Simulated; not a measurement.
# Ta2O9SrBa3, r2SCAN: a self-consistent calculation at fixed positions

Program: an electronic-structure code (development build), plane waves with its own PAW datasets. The cell matches entry 4124646 of the Crystallography Open Database, at 0.973 times its volume per atom.

## Input

Lengths are in Å, energies in eV and positions fractional. Keys for the starting density, mixing and convergence are left out.

```yaml
crystal:
  lattice:
    - [2.947592, 5.105377, 0.0]
    - [-2.947592, 5.105377, 0.0]
    - [0.0, 0.0, 7.40118]
  atoms:
    - { symbol: Ta, position: [0.3333, 0.3334, 0.1667] }
    - { symbol: Ta, position: [0.6667, 0.6666, 0.8333] }
    - { symbol: O, position: [0.1667, 0.6666, 0.3333] }
    - { symbol: O, position: [0.1667, 0.1667, 0.3333] }
    - { symbol: O, position: [0.6666, 0.1667, 0.3333] }
    - { symbol: O, position: [0.8333, 0.3334, 0.6667] }
    - { symbol: O, position: [0.3334, 0.8333, 0.6667] }
    - { symbol: O, position: [0.8333, 0.8333, 0.6667] }
    - { symbol: Sr, position: [0.0, 0.0, 0.5] }
    - { symbol: Ba, position: [0.0, 0.0, 0.0] }
    - { symbol: O, position: [0.5, 0.5, 0.0] }
    - { symbol: O, position: [0.0, 0.5, 0.0] }
    - { symbol: O, position: [0.5, 0.0, 0.0] }
    - { symbol: Ba, position: [0.3333, 0.3334, 0.6667] }
    - { symbol: Ba, position: [0.6667, 0.6666, 0.3333] }
kpoints:
  mp_grid: { grid: [4, 4, 3], shift: [0.0, 0.0, 0.5] }
magnetization:
  spin_polarized: false
scf:
  occupations: { method: gaussian, width: 0.274 }
  lower_state_search: "off"
hamiltonian:
  pseudopotentials: { kind: paw }
  xc: r2scan
basis:
  ecutwfc: 500
```

## Result

- Free energy: -46474.5447 eV per cell, -3098.3030 eV per atom (its zero depends on the PAW datasets)
- Energy extrapolated to zero smearing: -46474.5447 eV per cell
- Valence electrons: 120
- k-points at the start of the run: 17
- Spin: not polarised

Electrons near each atom are the smooth valence density's integral over a sphere (radii in Å: Ta 1.40, O 0.95, Sr 1.40, Ba 1.40). The spheres may overlap, only waves up to 11 Å⁻¹ are summed, and the values aren't ionic charges.

| Atom | Electrons |
|---|---|
| Ta 1 | 11.22 |
| Ta 2 | 11.22 |
| O 3 | 5.72 |
| O 4 | 5.72 |
| O 5 | 5.72 |
| O 6 | 5.72 |
| O 7 | 5.72 |
| O 8 | 5.72 |
| Sr 9 | 9.08 |
| Ba 10 | 7.36 |
| O 11 | 5.74 |
| O 12 | 5.74 |
| O 13 | 5.74 |
| Ba 14 | 7.35 |
| Ba 15 | 7.35 |

Long-wave Fourier components of the smooth valence density, as its integral over the cell times exp(-iG·r), in electrons:

| h k l | d, Å | Re | Im |
|---|---|---|---|
| 0 0 1 | 7.401 | 2.37 | 0.00 |
| 0 1 0 | 5.105 | -2.19 | 0.00 |
| 1 1 0 | 5.105 | -2.17 | 0.00 |
| 1 0 0 | 5.105 | -2.17 | 0.00 |
| 0 1 1 | 4.202 | -23.3 | 0.00 |
| 0 1 -1 | 4.202 | 2.11 | 0.00 |
| 1 1 1 | 4.202 | 2.11 | 0.00 |
| 1 1 -1 | 4.202 | -23.3 | 0.00 |
| 1 0 1 | 4.202 | -23.3 | 0.00 |
| 1 0 -1 | 4.202 | 2.11 | 0.00 |
| 0 0 2 | 3.701 | -2.21 | 0.00 |
| 0 1 2 | 2.996 | -1.45 | 0.00 |
| 0 1 -2 | 2.996 | 14.1 | 0.00 |
| 1 1 2 | 2.996 | 14.1 | 0.00 |

This state isn't known to be the ground state.
